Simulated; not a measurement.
# Ni2NbGa, a composed functional: a self-consistent calculation at fixed positions

Program: an electronic-structure code (development build), plane waves with its own PAW datasets. The cell is a known structure type with other elements put in, at an estimated volume. It was generated, and needn't be a real material.

## Input

Lengths are in Å, energies in eV and positions fractional. Keys for the starting density, mixing and convergence are left out.

```yaml
crystal:
  lattice:
    - [0.0, 2.980787, 2.980787]
    - [2.980787, 0.0, 2.980787]
    - [2.980787, 2.980787, 0.0]
  atoms:
    - { symbol: Ni, position: [0.25, 0.25, 0.25] }
    - { symbol: Ni, position: [0.75, 0.75, 0.75] }
    - { symbol: Nb, position: [0.5, 0.5, 0.5] }
    - { symbol: Ga, position: [0.0, 0.0, 0.0] }
kpoints:
  mp_grid: { grid: [5, 5, 5], shift: [0.0, 0.0, 0.0] }
magnetization:
  spin_polarized: false
scf:
  occupations: { method: fermi_dirac }
  lower_state_search: "off"
hamiltonian:
  pseudopotentials: { kind: paw }
  xc: { exchange: { slater: 0.86, pbe: 0.14 }, correlation: pbe }
basis:
  ecutwfc: 420
```

## Result

- Free energy: -19621.9345 eV per cell, -4905.4836 eV per atom (its zero depends on the PAW datasets)
- Energy extrapolated to zero smearing: -19621.9078 eV per cell
- Valence electrons: 62
- k-points at the start of the run: 10
- Spin: not polarised

Electrons near each atom are the smooth valence density's integral over a sphere (radii in Å: Ni 1.38, Nb 1.40, Ga 1.40). The spheres may overlap, only waves up to 11 Å⁻¹ are summed, and the values aren't ionic charges.

| Atom | Electrons |
|---|---|
| Ni 1 | 18.05 |
| Ni 2 | 18.05 |
| Nb 3 | 11.49 |
| Ga 4 | 12.51 |

Long-wave Fourier components of the smooth valence density, as the integral over the cell of the density times exp(-iG·r), in electrons:

| h k l | d, Å | Re | Im |
|---|---|---|---|
| 0 0 1 | 3.442 | 2.00 | 0.00 |
| 0 1 0 | 3.442 | 2.00 | 0.00 |
| 1 0 0 | 3.442 | 2.00 | 0.00 |
| 1 1 1 | 3.442 | 2.00 | 0.00 |
| 0 1 1 | 2.981 | -11.4 | 0.00 |
| 1 0 1 | 2.981 | -11.4 | 0.00 |
| 1 1 0 | 2.981 | -11.4 | 0.00 |
| 1 2 1 | 2.108 | 33.0 | 0.00 |
| 2 1 1 | 2.108 | 33.0 | 0.00 |
| 0 1 -1 | 2.108 | 33.0 | 0.00 |
| 1 0 -1 | 2.108 | 33.0 | 0.00 |
| 1 1 2 | 2.108 | 33.0 | 0.00 |
| 1 -1 0 | 2.108 | 33.0 | 0.00 |
| 0 1 2 | 1.798 | 3.40 | 0.00 |

This state isn't known to be the ground state. Spin polarisation was switched off, and a magnetic state may lie much lower.
